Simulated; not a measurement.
# NaCd9Pd6, PBE: a self-consistent calculation at fixed positions

Program: an electronic-structure code (development build), plane waves with its own PAW datasets. The system is an isolated atom, molecule or cluster in a periodic box.

## Input

Lengths are in Å, energies in eV and positions fractional. Keys for the starting density, mixing and convergence are left out.

```yaml
crystal:
  lattice:
    - [18.582259, 0.0, 0.0]
    - [0.0, 13.665855, 0.0]
    - [0.0, 0.0, 17.053597]
  atoms:
    - { symbol: Na, position: [0.503776868, 0.4900943, 0.498673915] }
    - { symbol: Cd, position: [0.441891649, 0.353334094, 0.424603073] }
    - { symbol: Cd, position: [0.602388192, 0.35785441, 0.504528483] }
    - { symbol: Cd, position: [0.409036427, 0.627579276, 0.496476393] }
    - { symbol: Pd, position: [0.375871592, 0.343433018, 0.325806205], spin: 1 }
    - { symbol: Pd, position: [0.713202004, 0.343672243, 0.492254316], spin: 1 }
    - { symbol: Pd, position: [0.299266144, 0.636779605, 0.502648799], spin: 1 }
    - { symbol: Cd, position: [0.459480718, 0.388369532, 0.609454188] }
    - { symbol: Pd, position: [0.412763938, 0.408960171, 0.724790865], spin: 1 }
    - { symbol: Cd, position: [0.5701835, 0.62763848, 0.575302842] }
    - { symbol: Cd, position: [0.551087499, 0.595667611, 0.388952654] }
    - { symbol: Pd, position: [0.597789436, 0.57441881, 0.275209135], spin: 1 }
    - { symbol: Pd, position: [0.636225403, 0.642195194, 0.67440861], spin: 1 }
    - { symbol: Cd, position: [0.263349022, 0.353973052, 0.335548784] }
    - { symbol: Cd, position: [0.252569169, 0.656566982, 0.617478482] }
    - { symbol: Cd, position: [0.747430831, 0.632004936, 0.663540095] }
kpoints:
  mp_grid: { grid: [1, 1, 1], shift: [0.0, 0.0, 0.0] }
magnetization:
  spin_polarized: true
scf:
  occupations: { method: fermi_dirac }
hamiltonian:
  pseudopotentials: { kind: paw }
  xc: pbe
basis:
  ecutwfc: 420
```

## Result

- Free energy: -117580.5481 eV per cell, -7348.7843 eV per atom (its zero depends on the PAW datasets)
- Energy extrapolated to zero smearing: -117580.4526 eV per cell
- Valence electrons: 297
- k-points at the start of the run: 1
- Spin: collinear, with every site's spin moment under 0.01 μB

Electrons near each atom are the smooth valence density's integral over a sphere (radii in Å: Na 1.40, Cd 1.40, Pd 1.40). The spheres may overlap, only waves up to 11 Å⁻¹ are summed, and the values aren't ionic charges.

| Atom | Electrons |
|---|---|
| Na 1 | 8.84 |
| Cd 2 | 19.22 |
| Cd 3 | 19.23 |
| Cd 4 | 19.32 |
| Pd 5 | 18.02 |
| Pd 6 | 17.53 |
| Pd 7 | 18.02 |
| Cd 8 | 19.06 |
| Pd 9 | 17.36 |
| Cd 10 | 19.19 |
| Cd 11 | 19.09 |
| Pd 12 | 17.40 |
| Pd 13 | 18.05 |
| Cd 14 | 19.10 |
| Cd 15 | 18.99 |
| Cd 16 | 19.15 |

Long-wave Fourier components of the smooth valence density, as its integral over the cell times exp(-iG·r), in electrons:

| h k l | d, Å | Re | Im |
|---|---|---|---|
| 1 0 0 | 18.582 | -181 | -13.3 |
| 0 0 1 | 17.054 | -206 | 12.5 |
| 0 1 0 | 13.666 | -199 | 6.43 |
| 1 0 1 | 12.564 | 104 | 11.3 |
| 1 0 -1 | 12.564 | 151 | 8.42 |
| 1 1 0 | 11.009 | 110 | 12.5 |
| 1 -1 0 | 11.009 | 146 | -2.71 |
| 0 1 1 | 10.664 | 93.2 | -13.2 |
| 0 1 -1 | 10.664 | 178 | 3.02 |
| 2 0 0 | 9.291 | 5.19 | -0.80 |
| 1 1 1 | 9.249 | -90.7 | 0.65 |
| 1 1 -1 | 9.249 | -113 | -19.6 |
| 1 -1 1 | 9.249 | -67.1 | -12.1 |
| 1 -1 -1 | 9.249 | -82.4 | 10.8 |

This state isn't known to be the ground state.
